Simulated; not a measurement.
# Co2AlBr2, PBE: a self-consistent calculation at fixed positions

Program: an electronic-structure code (development build), plane waves with its own PAW datasets. The cell is a known structure type with other elements put in, then strained and with its atoms displaced. It was generated, and needn't be a real material.

## Input

Lengths are in Å, energies in eV and positions fractional. Keys for the starting density, mixing and convergence are left out.

```yaml
crystal:
  lattice:
    - [-2.090577, 2.842935, 4.376695]
    - [4.181458, -0.01426, 0.009341]
    - [2.071441, 2.789935, -4.351716]
  atoms:
    - { symbol: Co, position: [0.716087, 0.50228, 0.709365] }
    - { symbol: Co, position: [0.257624, 0.485602, 0.27191] }
    - { symbol: Al, position: [0.995945, 0.978259, 0.007302] }
    - { symbol: Br, position: [0.301029, 0.798836, 0.705866] }
    - { symbol: Br, position: [0.698032, 0.22084, 0.301468] }
kpoints:
  mp_grid: { grid: [4, 5, 4], shift: [0.5, 0.0, 0.5] }
magnetization:
  spin_polarized: false
scf:
  occupations: { method: fermi_dirac }
  lower_state_search: "off"
hamiltonian:
  pseudopotentials: { kind: paw }
  xc: pbe
basis:
  ecutwfc: 420
```

## Result

- Free energy: -16353.1593 eV per cell, -3270.6319 eV per atom (its zero depends on the PAW datasets)
- Energy extrapolated to zero smearing: -16352.9931 eV per cell
- Valence electrons: 51
- k-points at the start of the run: 40
- Spin: not polarised

Electrons near each atom are the smooth valence density's integral over a sphere (radii in Å: Co 1.39, Al 1.40, Br 1.40). The spheres may overlap, only waves up to 11 Å⁻¹ are summed, and the values aren't ionic charges.

| Atom | Electrons |
|---|---|
| Co 1 | 16.17 |
| Co 2 | 16.21 |
| Al 3 | 1.84 |
| Br 4 | 5.94 |
| Br 5 | 5.94 |

Long-wave Fourier components of the smooth valence density, as its integral over the cell times exp(-iG·r), in electrons:

| h k l | d, Å | Re | Im |
|---|---|---|---|
| 1 0 0 | 4.753 | -5.41 | -0.30 |
| 0 0 1 | 4.715 | -7.12 | -0.35 |
| 1 0 -1 | 4.369 | 23.0 | 0.59 |
| 0 1 0 | 3.778 | -24.9 | -1.04 |
| 1 -1 -1 | 3.765 | -23.9 | 0.58 |
| 1 -1 0 | 3.368 | -1.39 | -0.30 |
| 0 1 1 | 3.346 | -2.39 | 0.99 |
| 1 0 1 | 2.816 | -17.6 | -3.37 |
| 2 -1 -1 | 2.670 | 6.30 | 0.47 |
| 1 1 0 | 2.668 | 5.70 | 0.03 |
| 0 1 -1 | 2.665 | 9.74 | -0.23 |
| 1 -1 -2 | 2.645 | 8.38 | 0.00 |
| 2 0 -1 | 2.596 | 2.23 | -0.04 |
| 1 0 -2 | 2.578 | -2.43 | 0.41 |

This state isn't known to be the ground state.
